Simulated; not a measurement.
# Tm2SO2, PBE: a self-consistent calculation at fixed positions

Program: an electronic-structure code (development build), plane waves with its own PAW datasets. The cell is strained, with displaced atoms. It was generated, and needn't be a real material.

## Input

Lengths are in Å, energies in eV and positions fractional. Keys for the starting density, mixing and convergence are left out.

```yaml
crystal:
  lattice:
    - [1.987522, 3.274337, 0.041945]
    - [-1.894438, 3.220595, 0.035817]
    - [0.01068, 0.078242, 6.598368]
  atoms:
    - { symbol: Tm, position: [0.346607, 0.315513, 0.291309] }
    - { symbol: Tm, position: [0.674522, 0.64766, 0.733746] }
    - { symbol: S, position: [0.997985, 0.964393, 0.989884] }
    - { symbol: O, position: [0.342042, 0.393347, 0.624622] }
    - { symbol: O, position: [0.656476, 0.673865, 0.357801] }
kpoints:
  mp_grid: { grid: [5, 6, 3], shift: [0.0, 0.5, 0.0] }
magnetization:
  spin_polarized: false
scf:
  occupations: { method: fermi_dirac }
  lower_state_search: "off"
hamiltonian:
  pseudopotentials: { kind: paw }
  xc: pbe
basis:
  ecutwfc: 420
```

## Result

- Free energy: -27867.5654 eV per cell, -5573.5131 eV per atom (its zero depends on the PAW datasets)
- Energy extrapolated to zero smearing: -27867.1700 eV per cell
- Valence electrons: 64
- k-points at the start of the run: 45
- Spin: not polarised

Electrons near each atom are the smooth valence density's integral over a sphere (radii in Å: Tm 1.40, S 1.32, O 0.95). The spheres may overlap, only waves up to 11 Å⁻¹ are summed, and the values aren't ionic charges.

| Atom | Electrons |
|---|---|
| Tm 1 | 21.01 |
| Tm 2 | 21.00 |
| S 3 | 5.36 |
| O 4 | 5.70 |
| O 5 | 5.67 |

Long-wave Fourier components of the smooth valence density, as the integral over the cell of the density times exp(-iG·r), in electrons:

| h k l | d, Å | Re | Im |
|---|---|---|---|
| 0 0 1 | 6.597 | -9.95 | 0.49 |
| 1 0 0 | 3.373 | -19.4 | 1.17 |
| 0 0 2 | 3.299 | -28.5 | 5.17 |
| 0 1 0 | 3.291 | -19.5 | 0.10 |
| 1 1 0 | 3.246 | -15.6 | 0.53 |
| 1 0 1 | 3.021 | -11.7 | 4.20 |
| 1 0 -1 | 2.986 | 29.7 | 0.33 |
| 0 1 1 | 2.956 | -12.2 | -1.54 |
| 1 1 1 | 2.940 | 27.3 | 0.59 |
| 0 1 -1 | 2.933 | 29.9 | 6.37 |
| 1 1 -1 | 2.885 | -13.4 | -4.72 |
| 1 0 2 | 2.376 | 16.4 | -5.11 |
| 1 1 2 | 2.341 | 12.3 | -0.58 |
| 1 0 -2 | 2.341 | 12.7 | -0.45 |

This state isn't known to be the ground state. Spin polarisation was switched off, and a magnetic state may lie much lower.
